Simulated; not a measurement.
# Cl6Ga2, r2SCAN: a self-consistent calculation at fixed positions

Program: an electronic-structure code (development build), plane waves with its own PAW datasets. The cell is strained, with displaced atoms. It was generated, and needn't be a real material.

## Input

Lengths are in Å, energies in eV and positions fractional. Keys for the starting density, mixing and convergence are left out.

```yaml
crystal:
  lattice:
    - [0.051285, 6.847094, -0.108958]
    - [5.812874, -3.378853, 0.017141]
    - [-1.757394, 3.500635, -5.748521]
  atoms:
    - { symbol: Cl, position: [0.731249, 0.982473, 0.002037] }
    - { symbol: Cl, position: [0.271471, 0.998825, 0.992283] }
    - { symbol: Cl, position: [0.306351, 0.169808, 0.555454] }
    - { symbol: Cl, position: [0.6887, 0.816128, 0.436995] }
    - { symbol: Cl, position: [0.181147, 0.560364, 0.196581] }
    - { symbol: Cl, position: [0.822199, 0.441975, 0.803794] }
    - { symbol: Ga, position: [0.334245, 0.904637, 0.228583] }
    - { symbol: Ga, position: [0.661812, 0.084146, 0.781354] }
kpoints:
  mp_grid: { grid: [3, 3, 3], shift: [0.5, 0.0, 0.0] }
magnetization:
  spin_polarized: false
scf:
  occupations: { method: fermi_dirac }
  lower_state_search: "off"
hamiltonian:
  pseudopotentials: { kind: paw }
  xc: r2scan
basis:
  ecutwfc: 500
```

## Result

- Free energy: -14091.7809 eV per cell, -1761.4726 eV per atom (its zero depends on the PAW datasets)
- Energy extrapolated to zero smearing: -14091.7809 eV per cell
- Valence electrons: 68
- k-points at the start of the run: 14
- Spin: not polarised

Electrons near each atom are the smooth valence density's integral over a sphere (radii in Å: Cl 1.28, Ga 1.40). The spheres may overlap, only waves up to 11 Å⁻¹ are summed, and the values aren't ionic charges.

| Atom | Electrons |
|---|---|
| Cl 1 | 6.29 |
| Cl 2 | 6.30 |
| Cl 3 | 6.27 |
| Cl 4 | 6.23 |
| Cl 5 | 6.39 |
| Cl 6 | 6.30 |
| Ga 7 | 12.76 |
| Ga 8 | 12.55 |

Long-wave Fourier components of the smooth valence density, as the integral over the cell of the density times exp(-iG·r), in electrons:

| h k l | d, Å | Re | Im |
|---|---|---|---|
| 0 0 1 | 5.703 | 8.10 | -0.17 |
| 0 1 0 | 5.582 | 24.6 | 1.65 |
| 1 -1 1 | 5.567 | -13.3 | 0.72 |
| 1 0 0 | 5.535 | -12.3 | -0.23 |
| 1 0 1 | 4.986 | -21.8 | 0.74 |
| 1 -1 0 | 4.817 | -20.8 | 0.32 |
| 0 1 -1 | 4.744 | -12.7 | -0.24 |
| 0 1 1 | 3.508 | 20.7 | 0.62 |
| 1 -1 2 | 3.473 | 21.6 | -1.17 |
| 2 -1 1 | 3.422 | 27.4 | -0.36 |
| 1 1 0 | 3.402 | -9.64 | -0.55 |
| 1 0 -1 | 3.399 | 21.3 | 0.59 |
| 1 -2 1 | 3.361 | -9.50 | 0.53 |
| 1 0 2 | 3.025 | -9.51 | -0.52 |

This state isn't known to be the ground state.
